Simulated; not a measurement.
# Co2Ta4, r2SCAN: a self-consistent calculation at fixed positions

Program: an electronic-structure code (development build), plane waves with its own PAW datasets. The cell is disordered. It was generated, and needn't be a real material.

## Input

Lengths are in Å, energies in eV and positions fractional. Keys for the starting density, mixing and convergence are left out.

```yaml
crystal:
  lattice:
    - [5.378456, 0.151198, 0.114735]
    - [0.08403, 4.551839, 0.429746]
    - [-0.276537, -0.65629, 4.135573]
  atoms:
    - { symbol: Co, position: [0.484435, 0.760224, 0.920984] }
    - { symbol: Co, position: [0.022199, 0.455669, 0.227651] }
    - { symbol: Ta, position: [0.739577, 0.859559, 0.418127] }
    - { symbol: Ta, position: [0.055392, 0.937119, 0.953581] }
    - { symbol: Ta, position: [0.78153, 0.380566, 0.715877] }
    - { symbol: Ta, position: [0.450436, 0.278518, 0.16035] }
kpoints:
  mp_grid: { grid: [4, 4, 4], shift: [0.5, 0.5, 0.0] }
magnetization:
  spin_polarized: false
scf:
  occupations: { method: gaussian, width: 0.1621 }
  lower_state_search: "off"
hamiltonian:
  pseudopotentials: { kind: paw }
  xc: r2scan
basis:
  ecutwfc: 500
```

## Result

- Free energy: -50034.7799 eV per cell, -8339.1300 eV per atom (its zero depends on the PAW datasets)
- Energy extrapolated to zero smearing: -50034.7408 eV per cell
- Valence electrons: 86
- k-points at the start of the run: 32
- Spin: not polarised

Electrons near each atom are the smooth valence density's integral over a sphere (radii in Å: Co 1.39, Ta 1.40). The spheres may overlap, only waves up to 11 Å⁻¹ are summed, and the values aren't ionic charges.

| Atom | Electrons |
|---|---|
| Co 1 | 17.22 |
| Co 2 | 17.20 |
| Ta 3 | 11.69 |
| Ta 4 | 11.45 |
| Ta 5 | 11.69 |
| Ta 6 | 11.42 |

Long-wave Fourier components of the smooth valence density, as its integral over the cell times exp(-iG·r), in electrons:

| h k l | d, Å | Re | Im |
|---|---|---|---|
| 1 0 0 | 5.370 | 1.16 | 10.1 |
| 0 1 0 | 4.559 | -7.13 | 5.90 |
| 0 0 1 | 4.183 | 18.4 | -8.06 |
| 1 1 0 | 3.556 | -8.49 | -9.48 |
| 1 -1 0 | 3.400 | -5.99 | 7.74 |
| 1 0 -1 | 3.377 | -0.87 | -3.40 |
| 1 0 1 | 3.228 | -12.5 | -22.4 |
| 0 1 -1 | 3.182 | 10.6 | -2.34 |
| 0 1 1 | 2.991 | -7.14 | 14.5 |
| 1 1 -1 | 2.821 | -8.29 | -29.7 |
| 2 0 0 | 2.685 | 21.0 | 0.22 |
| 1 -1 1 | 2.661 | 0.77 | 4.37 |
| 1 -1 -1 | 2.617 | -1.57 | -0.28 |
| 1 1 1 | 2.609 | 21.2 | 9.58 |

This state isn't known to be the ground state.
